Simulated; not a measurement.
# Cu4S3K, a composed functional: a self-consistent calculation at fixed positions

Program: an electronic-structure code (development build), plane waves with its own PAW datasets. The cell is a known structure type with other elements put in, at an estimated volume. It was generated, and needn't be a real material.

## Input

Lengths are in Å, energies in eV and positions fractional. Keys for the starting density, mixing and convergence are left out.

```yaml
crystal:
  lattice:
    - [3.855455, 0.0, 0.0]
    - [0.0, 3.855455, 0.0]
    - [0.0, 0.0, 9.324929]
  atoms:
    - { symbol: Cu, position: [0.0, 0.5, 0.16146] }
    - { symbol: Cu, position: [0.5, 0.0, 0.16146] }
    - { symbol: Cu, position: [0.0, 0.5, 0.83854] }
    - { symbol: Cu, position: [0.5, 0.0, 0.83854] }
    - { symbol: S, position: [0.5, 0.5, 0.0] }
    - { symbol: S, position: [0.0, 0.0, 0.30109] }
    - { symbol: S, position: [0.0, 0.0, 0.69891] }
    - { symbol: K, position: [0.5, 0.5, 0.5] }
kpoints:
  mp_grid: { grid: [5, 5, 2], shift: [0.0, 0.0, 0.5] }
magnetization:
  spin_polarized: false
scf:
  occupations: { method: fermi_dirac, width: 0.0923 }
  lower_state_search: "off"
hamiltonian:
  pseudopotentials: { kind: paw }
  xc: { exchange: slater, correlation: pbe }
basis:
  ecutwfc: 420
```

## Result

- Free energy: -30133.5289 eV per cell, -3766.6911 eV per atom (its zero depends on the PAW datasets)
- Energy extrapolated to zero smearing: -30133.4797 eV per cell
- Valence electrons: 103
- k-points at the start of the run: 6
- Spin: not polarised

Electrons near each atom are the smooth valence density's integral over a sphere (radii in Å: Cu 1.40, S 1.32, K 1.40). The spheres may overlap, only waves up to 11 Å⁻¹ are summed, and the values aren't ionic charges.

| Atom | Electrons |
|---|---|
| Cu 1 | 18.68 |
| Cu 2 | 18.68 |
| Cu 3 | 18.68 |
| Cu 4 | 18.68 |
| S 5 | 5.43 |
| S 6 | 5.34 |
| S 7 | 5.34 |
| K 8 | 7.84 |

Long-wave Fourier components of the smooth valence density, as its integral over the cell times exp(-iG·r), in electrons:

| h k l | d, Å | Re | Im |
|---|---|---|---|
| 0 0 1 | 9.325 | 32.6 | 0.00 |
| 0 0 2 | 4.662 | -25.6 | 0.00 |
| 0 1 0 | 3.856 | -2.37 | 0.00 |
| 1 0 0 | 3.856 | -2.37 | 0.00 |
| 0 1 1 | 3.563 | 0.41 | 0.00 |
| 0 1 -1 | 3.563 | 0.41 | 0.00 |
| 1 0 1 | 3.563 | 0.41 | 0.00 |
| 1 0 -1 | 3.563 | 0.41 | 0.00 |
| 0 0 3 | 3.108 | -56.7 | 0.00 |
| 0 1 2 | 2.971 | -11.4 | 0.00 |
| 0 1 -2 | 2.971 | -11.4 | 0.00 |
| 1 0 2 | 2.971 | -11.4 | 0.00 |
| 1 0 -2 | 2.971 | -11.4 | 0.00 |
| 1 1 0 | 2.726 | -44.5 | 0.00 |

This state isn't known to be the ground state.
